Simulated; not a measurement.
# OsO2K2Cl4, r2SCAN: a self-consistent calculation at fixed positions

Program: an electronic-structure code (development build), plane waves with its own PAW datasets. The cell is strained, with displaced atoms. It was generated, and needn't be a real material.

## Input

Lengths are in Å, energies in eV and positions fractional. Keys for the starting density, mixing and convergence are left out.

```yaml
crystal:
  lattice:
    - [-3.639017, 3.545224, 4.333798]
    - [3.685193, -3.735794, 4.522925]
    - [3.395445, 3.492223, -4.486037]
  atoms:
    - { symbol: Os, position: [0.985586, 0.990102, 0.979978] }
    - { symbol: O, position: [0.232877, 0.230375, 0.013516] }
    - { symbol: O, position: [0.779272, 0.785171, 0.989677] }
    - { symbol: K, position: [0.755276, 0.253688, 0.503493] }
    - { symbol: K, position: [0.260452, 0.742611, 0.519375] }
    - { symbol: Cl, position: [0.232402, 0.214166, 0.45929] }
    - { symbol: Cl, position: [0.227827, 0.784127, 0.998901] }
    - { symbol: Cl, position: [0.773063, 0.768347, 0.537447] }
    - { symbol: Cl, position: [0.785208, 0.239147, 0.00885] }
kpoints:
  mp_grid: { grid: [4, 3, 4], shift: [0.5, 0.5, 0.5] }
magnetization:
  spin_polarized: false
scf:
  occupations: { method: fermi_dirac }
  lower_state_search: "off"
hamiltonian:
  pseudopotentials: { kind: paw }
  xc: r2scan
basis:
  ecutwfc: 500
```

## Result

- Free energy: -19959.7613 eV per cell, -2217.7513 eV per atom (its zero depends on the PAW datasets)
- Energy extrapolated to zero smearing: -19959.7497 eV per cell
- Valence electrons: 74
- k-points at the start of the run: 24
- Spin: not polarised

Electrons near each atom are the smooth valence density's integral over a sphere (radii in Å: Os 1.40, O 0.95, K 1.40, Cl 1.28). The spheres may overlap, only waves up to 11 Å⁻¹ are summed, and the values aren't ionic charges.

| Atom | Electrons |
|---|---|
| Os 1 | 15.32 |
| O 2 | 5.45 |
| O 3 | 5.53 |
| K 4 | 7.79 |
| K 5 | 7.80 |
| Cl 6 | 6.32 |
| Cl 7 | 6.31 |
| Cl 8 | 6.44 |
| Cl 9 | 6.30 |

Long-wave Fourier components of the smooth valence density, as the integral over the cell of the density times exp(-iG·r), in electrons:

| h k l | d, Å | Re | Im |
|---|---|---|---|
| 0 1 -1 | 5.618 | 19.9 | -0.89 |
| 0 1 0 | 5.545 | 18.0 | 0.59 |
| 1 0 -1 | 5.501 | 18.0 | -0.59 |
| 1 0 0 | 5.389 | 17.7 | 0.90 |
| 1 -1 0 | 5.161 | 10.2 | 0.19 |
| 0 0 1 | 4.818 | 9.70 | 2.05 |
| 1 1 -1 | 4.425 | 9.53 | -0.02 |
| 1 -1 -1 | 3.534 | 14.9 | -0.45 |
| 1 -1 1 | 3.510 | 14.6 | 0.50 |
| 0 2 -1 | 3.423 | 12.7 | 3.57 |
| 2 0 -1 | 3.299 | 12.2 | 0.91 |
| 1 1 -2 | 3.298 | 12.1 | 0.06 |
| 1 1 0 | 3.221 | 11.5 | 0.69 |
| 1 -2 1 | 3.080 | 6.79 | 0.83 |

This state isn't known to be the ground state.
